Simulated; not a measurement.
# Pd6Ga3, a composed functional: a self-consistent calculation at fixed positions

Program: an electronic-structure code (development build), plane waves with its own PAW datasets. The cell is a known structure type with other elements put in, at an estimated volume. It was generated, and needn't be a real material.

## Input

Lengths are in Å, energies in eV and positions fractional. Keys for the starting density, mixing and convergence are left out.

```yaml
crystal:
  lattice:
    - [3.28365773, 5.68746091, 0.0]
    - [-3.28365773, 5.68746091, 0.0]
    - [0.0, 0.0, 3.47068894]
  atoms:
    - { symbol: Pd, position: [0.2636, 0.7364, 0.0] }
    - { symbol: Pd, position: [0.7364, 0.0, 0.0] }
    - { symbol: Pd, position: [0.0, 0.2636, 0.0] }
    - { symbol: Pd, position: [0.6062, 0.3938, 0.5] }
    - { symbol: Pd, position: [0.3938, 0.0, 0.5] }
    - { symbol: Pd, position: [0.0, 0.6062, 0.5] }
    - { symbol: Ga, position: [0.33333, 0.33334, 0.0] }
    - { symbol: Ga, position: [0.66667, 0.66666, 0.0] }
    - { symbol: Ga, position: [0.0, 0.0, 0.5] }
kpoints:
  mp_grid: { grid: [3, 3, 5], shift: [0.0, 0.0, 0.5] }
magnetization:
  spin_polarized: false
scf:
  occupations: { method: gaussian, width: 0.0307 }
  lower_state_search: "off"
hamiltonian:
  pseudopotentials: { kind: paw }
  xc:
    exchange: { pbe: { weight: 1.0, kappa: 0.726, mu: 0.2023 } }
    correlation: pbesol
basis:
  ecutwfc: 420
```

## Result

- Free energy: -53147.3657 eV per cell, -5905.2629 eV per atom (its zero depends on the PAW datasets)
- Energy extrapolated to zero smearing: -53147.3645 eV per cell
- Valence electrons: 147
- k-points at the start of the run: 9
- Spin: not polarised

Electrons near each atom are the smooth valence density's integral over a sphere (radii in Å: Pd 1.40, Ga 1.40). The spheres may overlap, only waves up to 11 Å⁻¹ are summed, and the values aren't ionic charges.

| Atom | Electrons |
|---|---|
| Pd 1 | 17.60 |
| Pd 2 | 17.60 |
| Pd 3 | 17.60 |
| Pd 4 | 17.41 |
| Pd 5 | 17.41 |
| Pd 6 | 17.41 |
| Ga 7 | 12.38 |
| Ga 8 | 12.38 |
| Ga 9 | 12.72 |

Long-wave Fourier components of the smooth valence density, as the integral over the cell of the density times exp(-iG·r), in electrons:

| h k l | d, Å | Re | Im |
|---|---|---|---|
| 0 1 0 | 5.688 | 4.09 | 0.00 |
| 1 0 0 | 5.688 | 4.09 | 0.00 |
| 1 1 0 | 5.688 | 4.09 | 0.00 |
| 0 0 1 | 3.471 | 9.70 | 0.00 |
| 1 -1 0 | 3.284 | -2.59 | -0.58 |
| 2 1 0 | 3.284 | -2.59 | 0.58 |
| 1 2 0 | 3.284 | -2.59 | -0.58 |
| 0 1 1 | 2.963 | -1.88 | 0.00 |
| 0 1 -1 | 2.963 | -1.88 | 0.00 |
| 1 0 1 | 2.963 | -1.88 | 0.00 |
| 1 0 -1 | 2.963 | -1.88 | 0.00 |
| 1 1 1 | 2.963 | -1.88 | 0.00 |
| 1 1 -1 | 2.963 | -1.88 | 0.00 |
| 0 2 0 | 2.844 | 5.52 | 0.00 |

This state isn't known to be the ground state.
